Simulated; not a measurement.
# Au2Hf4, r2SCAN: a self-consistent calculation at fixed positions

Program: an electronic-structure code (development build), plane waves with its own PAW datasets. The cell is a crystal's, with a point defect. It was generated, and needn't be a real material.

## Input

Lengths are in Å, energies in eV and positions fractional. Keys for the starting density, mixing and convergence are left out.

```yaml
crystal:
  lattice:
    - [-1.592732, 1.66265, 5.723441]
    - [3.074936, -0.003905, -0.029683]
    - [-0.00781, 6.466683, 0.049026]
  atoms:
    - { symbol: Au, position: [0.687647, 0.304524, 0.320067] }
    - { symbol: Hf, position: [0.676145, 0.346506, 0.838754] }
    - { symbol: Hf, position: [0.312508, 0.660203, 0.166073] }
    - { symbol: Hf, position: [0.312524, 0.681794, 0.671553] }
    - { symbol: Au, position: [0.006789, 0.012864, 0.997362] }
    - { symbol: Hf, position: [0.00075, 0.99286, 0.48722] }
kpoints:
  mp_grid: { grid: [3, 6, 3], shift: [0.0, 0.5, 0.0] }
magnetization:
  spin_polarized: false
scf:
  occupations: { method: gaussian, width: 0.0741 }
  lower_state_search: "off"
hamiltonian:
  pseudopotentials: { kind: paw }
  xc: r2scan
basis:
  ecutwfc: 500
```

## Result

- Free energy: -89259.7472 eV per cell, -14876.6245 eV per atom (its zero depends on the PAW datasets)
- Energy extrapolated to zero smearing: -89259.7399 eV per cell
- Valence electrons: 142
- k-points at the start of the run: 27
- Spin: not polarised

Electrons near each atom are the smooth valence density's integral over a sphere (radii in Å: Au 1.40, Hf 1.40). The spheres may overlap, only waves up to 11 Å⁻¹ are summed, and the values aren't ionic charges.

| Atom | Electrons |
|---|---|
| Au 1 | 17.98 |
| Hf 2 | 24.12 |
| Hf 3 | 24.19 |
| Hf 4 | 24.10 |
| Au 5 | 18.14 |
| Hf 6 | 24.31 |

Long-wave Fourier components of the smooth valence density, as the integral over the cell of the density times exp(-iG·r), in electrons:

| h k l | d, Å | Re | Im |
|---|---|---|---|
| 0 0 1 | 6.196 | -0.60 | 3.38 |
| 1 0 0 | 5.695 | 5.29 | -7.43 |
| 1 0 1 | 4.961 | -12.4 | -1.52 |
| 1 0 -1 | 3.698 | -5.46 | 7.03 |
| 1 0 2 | 3.123 | -7.66 | 6.58 |
| 0 0 2 | 3.098 | -4.44 | -1.72 |
| 1 -1 0 | 2.983 | -9.75 | 3.40 |
| 0 1 0 | 2.954 | -1.28 | 4.94 |
| 2 0 1 | 2.925 | -3.83 | -6.87 |
| 2 0 0 | 2.848 | -13.8 | 1.22 |
| 1 -1 1 | 2.767 | 0.85 | -4.40 |
| 0 1 1 | 2.750 | -9.01 | -8.60 |
| 1 -1 -1 | 2.615 | -12.0 | 0.05 |
| 0 1 -1 | 2.590 | -11.0 | -0.21 |

This state isn't known to be the ground state.
